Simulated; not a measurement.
# O4Te2In2, PBE: a self-consistent calculation at fixed positions

Program: an electronic-structure code (development build), plane waves with its own PAW datasets. The cell is a known structure type with other elements put in, then strained and with its atoms displaced. It was generated, and needn't be a real material.

## Input

Lengths are in Å, energies in eV and positions fractional. Keys for the starting density, mixing and convergence are left out.

```yaml
crystal:
  lattice:
    - [1.72135, 3.124521, -0.030872]
    - [-1.748548, 3.140224, -0.072447]
    - [0.156143, -0.224031, 13.941937]
  atoms:
    - { symbol: O, position: [0.296338, 0.461884, 0.097302] }
    - { symbol: O, position: [0.575063, 0.750756, 0.584281] }
    - { symbol: O, position: [0.334105, 0.409534, 0.422464] }
    - { symbol: O, position: [0.765463, 0.573903, 0.912818] }
    - { symbol: Te, position: [0.294651, 0.394196, 0.250132] }
    - { symbol: Te, position: [0.670023, 0.682834, 0.756402] }
    - { symbol: In, position: [0.015094, 0.964491, 0.989206] }
    - { symbol: In, position: [0.997151, 0.968272, 0.486371] }
kpoints:
  mp_grid: { grid: [6, 6, 2], shift: [0.5, 0.5, 0.5] }
magnetization:
  spin_polarized: false
scf:
  occupations: { method: fermi_dirac }
  lower_state_search: "off"
hamiltonian:
  pseudopotentials: { kind: paw }
  xc: pbe
basis:
  ecutwfc: 420
```

## Result

- Free energy: -27421.5937 eV per cell, -3427.6992 eV per atom (its zero depends on the PAW datasets)
- Energy extrapolated to zero smearing: -27421.5450 eV per cell
- Valence electrons: 82
- k-points at the start of the run: 36
- Spin: not polarised

Electrons near each atom are the smooth valence density's integral over a sphere (radii in Å: O 0.95, Te 1.40, In 1.40). The spheres may overlap, only waves up to 11 Å⁻¹ are summed, and the values aren't ionic charges.

| Atom | Electrons |
|---|---|
| O 1 | 5.54 |
| O 2 | 5.49 |
| O 3 | 5.67 |
| O 4 | 5.59 |
| Te 5 | 13.87 |
| Te 6 | 13.83 |
| In 7 | 11.30 |
| In 8 | 11.56 |

Long-wave Fourier components of the smooth valence density, as its integral over the cell times exp(-iG·r), in electrons:

| h k l | d, Å | Re | Im |
|---|---|---|---|
| 0 0 1 | 13.934 | 0.16 | -0.32 |
| 0 0 2 | 6.967 | 4.81 | 3.97 |
| 0 0 3 | 4.644 | -3.61 | -0.19 |
| 0 0 4 | 3.483 | 26.2 | 4.39 |
| 1 1 0 | 3.131 | 1.44 | 5.09 |
| 1 1 -1 | 3.076 | -25.1 | 3.52 |
| 0 1 0 | 3.045 | -8.58 | 8.91 |
| 1 1 1 | 3.034 | 24.8 | -5.68 |
| 1 0 0 | 3.024 | 0.86 | -3.06 |
| 0 1 -1 | 2.998 | 15.3 | -5.87 |
| 1 0 1 | 2.958 | -19.6 | -0.52 |
| 0 1 1 | 2.953 | -22.5 | 5.17 |
| 1 0 -1 | 2.953 | 28.6 | 3.43 |
| 1 1 -2 | 2.891 | 20.2 | 0.55 |

This state isn't known to be the ground state.
